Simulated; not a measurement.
# Ta2O9KBa3, PBE: a self-consistent calculation at fixed positions

Program: an electronic-structure code (development build), plane waves with its own PAW datasets. The cell is a known structure type with other elements put in, at an estimated volume. It was generated, and needn't be a real material.

## Input

Lengths are in Å, energies in eV and positions fractional. Keys for the starting density, mixing and convergence are left out.

```yaml
crystal:
  lattice:
    - [2.995761, 5.188809, 0.0]
    - [-2.995761, 5.188809, 0.0]
    - [0.0, 0.0, 7.522129]
  atoms:
    - { symbol: Ta, position: [0.3333, 0.3334, 0.1667] }
    - { symbol: Ta, position: [0.6667, 0.6666, 0.8333] }
    - { symbol: O, position: [0.1667, 0.6666, 0.3333] }
    - { symbol: O, position: [0.1667, 0.1667, 0.3333] }
    - { symbol: O, position: [0.6666, 0.1667, 0.3333] }
    - { symbol: O, position: [0.8333, 0.3334, 0.6667] }
    - { symbol: O, position: [0.3334, 0.8333, 0.6667] }
    - { symbol: O, position: [0.8333, 0.8333, 0.6667] }
    - { symbol: K, position: [0.0, 0.0, 0.5] }
    - { symbol: Ba, position: [0.0, 0.0, 0.0] }
    - { symbol: O, position: [0.5, 0.5, 0.0] }
    - { symbol: O, position: [0.0, 0.5, 0.0] }
    - { symbol: O, position: [0.5, 0.0, 0.0] }
    - { symbol: Ba, position: [0.3333, 0.3334, 0.6667] }
    - { symbol: Ba, position: [0.6667, 0.6666, 0.3333] }
kpoints:
  mp_grid: { grid: [4, 4, 3], shift: [0.0, 0.0, 0.5] }
magnetization:
  spin_polarized: false
scf:
  occupations: { method: fermi_dirac }
  lower_state_search: "off"
hamiltonian:
  pseudopotentials: { kind: paw }
  xc: pbe
basis:
  ecutwfc: 420
```

## Result

- Free energy: -44369.7850 eV per cell, -2957.9857 eV per atom (its zero depends on the PAW datasets)
- Energy extrapolated to zero smearing: -44369.6550 eV per cell
- Valence electrons: 119
- k-points at the start of the run: 17
- Spin: not polarised

Electrons near each atom are the smooth valence density's integral over a sphere (radii in Å: Ta 1.40, O 0.95, K 1.40, Ba 1.40). The spheres may overlap, only waves up to 11 Å⁻¹ are summed, and the values aren't ionic charges.

| Atom | Electrons |
|---|---|
| Ta 1 | 11.12 |
| Ta 2 | 11.12 |
| O 3 | 5.58 |
| O 4 | 5.58 |
| O 5 | 5.58 |
| O 6 | 5.58 |
| O 7 | 5.58 |
| O 8 | 5.58 |
| K 9 | 8.73 |
| Ba 10 | 7.34 |
| O 11 | 5.67 |
| O 12 | 5.67 |
| O 13 | 5.67 |
| Ba 14 | 7.33 |
| Ba 15 | 7.33 |

Long-wave Fourier components of the smooth valence density, as its integral over the cell times exp(-iG·r), in electrons:

| h k l | d, Å | Re | Im |
|---|---|---|---|
| 0 0 1 | 7.522 | 2.99 | 0.00 |
| 0 1 0 | 5.189 | -2.49 | 0.00 |
| 1 0 0 | 5.189 | -2.47 | 0.00 |
| 1 1 0 | 5.189 | -2.47 | 0.00 |
| 0 1 1 | 4.271 | -23.3 | 0.00 |
| 0 1 -1 | 4.271 | 2.16 | 0.00 |
| 1 0 1 | 4.271 | -23.3 | 0.00 |
| 1 0 -1 | 4.271 | 2.16 | 0.00 |
| 1 1 1 | 4.271 | 2.16 | 0.00 |
| 1 1 -1 | 4.271 | -23.3 | 0.00 |
| 0 0 2 | 3.761 | -2.05 | 0.00 |
| 0 1 2 | 3.045 | -1.15 | 0.00 |
| 0 1 -2 | 3.045 | 15.1 | 0.00 |
| 1 0 2 | 3.045 | -1.16 | 0.00 |

This state isn't known to be the ground state.
